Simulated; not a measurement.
# Al9N7, PBE: a self-consistent calculation at fixed positions

Program: an electronic-structure code (development build), plane waves with its own PAW datasets. The cell is a crystal's, with a point defect. It was generated, and needn't be a real material.

## Input

Lengths are in Å, energies in eV and positions fractional. Keys for the starting density, mixing and convergence are left out.

```yaml
crystal:
  lattice:
    - [-2.0e-05, 3.917101, 3.930372]
    - [3.952836, 0.002014, 3.928337]
    - [3.958617, 3.920848, -0.003767]
  atoms:
    - { symbol: Al, position: [0.999259, 0.023495, 0.965904] }
    - { symbol: Al, position: [0.006123, 0.992399, 0.494241] }
    - { symbol: Al, position: [0.995004, 0.497275, 0.990716] }
    - { symbol: Al, position: [0.008749, 0.485845, 0.51413] }
    - { symbol: Al, position: [0.491375, 0.019241, 0.991284] }
    - { symbol: Al, position: [0.494124, 0.995598, 0.516582] }
    - { symbol: Al, position: [0.504408, 0.493629, 0.0082] }
    - { symbol: Al, position: [0.491023, 0.494612, 0.50446] }
    - { symbol: "N", position: [0.239066, 0.258275, 0.260371] }
    - { symbol: "N", position: [0.238858, 0.260014, 0.757792] }
    - { symbol: "N", position: [0.258663, 0.731678, 0.265995] }
    - { symbol: Al, position: [0.257529, 0.754277, 0.746775] }
    - { symbol: "N", position: [0.750747, 0.250786, 0.251199] }
    - { symbol: "N", position: [0.754188, 0.251588, 0.736226] }
    - { symbol: "N", position: [0.753986, 0.756302, 0.239076] }
    - { symbol: "N", position: [0.740645, 0.771514, 0.7697] }
kpoints:
  mp_grid: { grid: [4, 4, 4], shift: [0.5, 0.0, 0.5] }
magnetization:
  spin_polarized: false
scf:
  occupations: { method: fermi_dirac }
hamiltonian:
  pseudopotentials: { kind: paw }
  xc: pbe
total_charge: -2
basis:
  ecutwfc: 420
```

## Result

- Free energy: -7488.4330 eV per cell, -468.0271 eV per atom (its zero depends on the PAW datasets)
- Energy extrapolated to zero smearing: -7488.4246 eV per cell
- Valence electrons: 64
- k-points at the start of the run: 32
- Spin: not polarised

Electrons near each atom are the smooth valence density's integral over a sphere (radii in Å: Al 1.40, N 1.02). The spheres may overlap, only waves up to 11 Å⁻¹ are summed, and the values aren't ionic charges.

| Atom | Electrons |
|---|---|
| Al 1 | 4.27 |
| Al 2 | 4.32 |
| Al 3 | 4.43 |
| Al 4 | 4.09 |
| Al 5 | 4.10 |
| Al 6 | 4.09 |
| Al 7 | 4.14 |
| Al 8 | 4.42 |
| N 9 | 5.37 |
| N 10 | 5.53 |
| N 11 | 5.38 |
| Al 12 | 5.06 |
| N 13 | 5.39 |
| N 14 | 5.43 |
| N 15 | 5.27 |
| N 16 | 5.42 |

Long-wave Fourier components of the smooth valence density, as its integral over the cell times exp(-iG·r), in electrons:

| h k l | d, Å | Re | Im |
|---|---|---|---|
| 0 0 1 | 4.549 | -0.15 | -1.55 |
| 1 0 0 | 4.543 | 0.26 | 1.90 |
| 1 1 1 | 4.543 | -1.21 | -2.35 |
| 0 1 0 | 4.540 | -0.28 | -2.60 |
| 0 1 1 | 3.956 | 2.47 | 1.62 |
| 1 1 0 | 3.931 | -2.34 | 0.26 |
| 1 0 1 | 3.918 | -2.29 | 1.29 |
| 1 0 -1 | 2.791 | 2.52 | 0.81 |
| 1 2 1 | 2.786 | 2.54 | -0.37 |
| 1 1 2 | 2.786 | 2.50 | -1.24 |
| 1 -1 0 | 2.782 | 2.62 | 2.25 |
| 0 1 -1 | 2.776 | -2.59 | -0.27 |
| 2 1 1 | 2.775 | -2.71 | -0.35 |
| 0 1 2 | 2.384 | -0.52 | 2.82 |

This state isn't known to be the ground state.
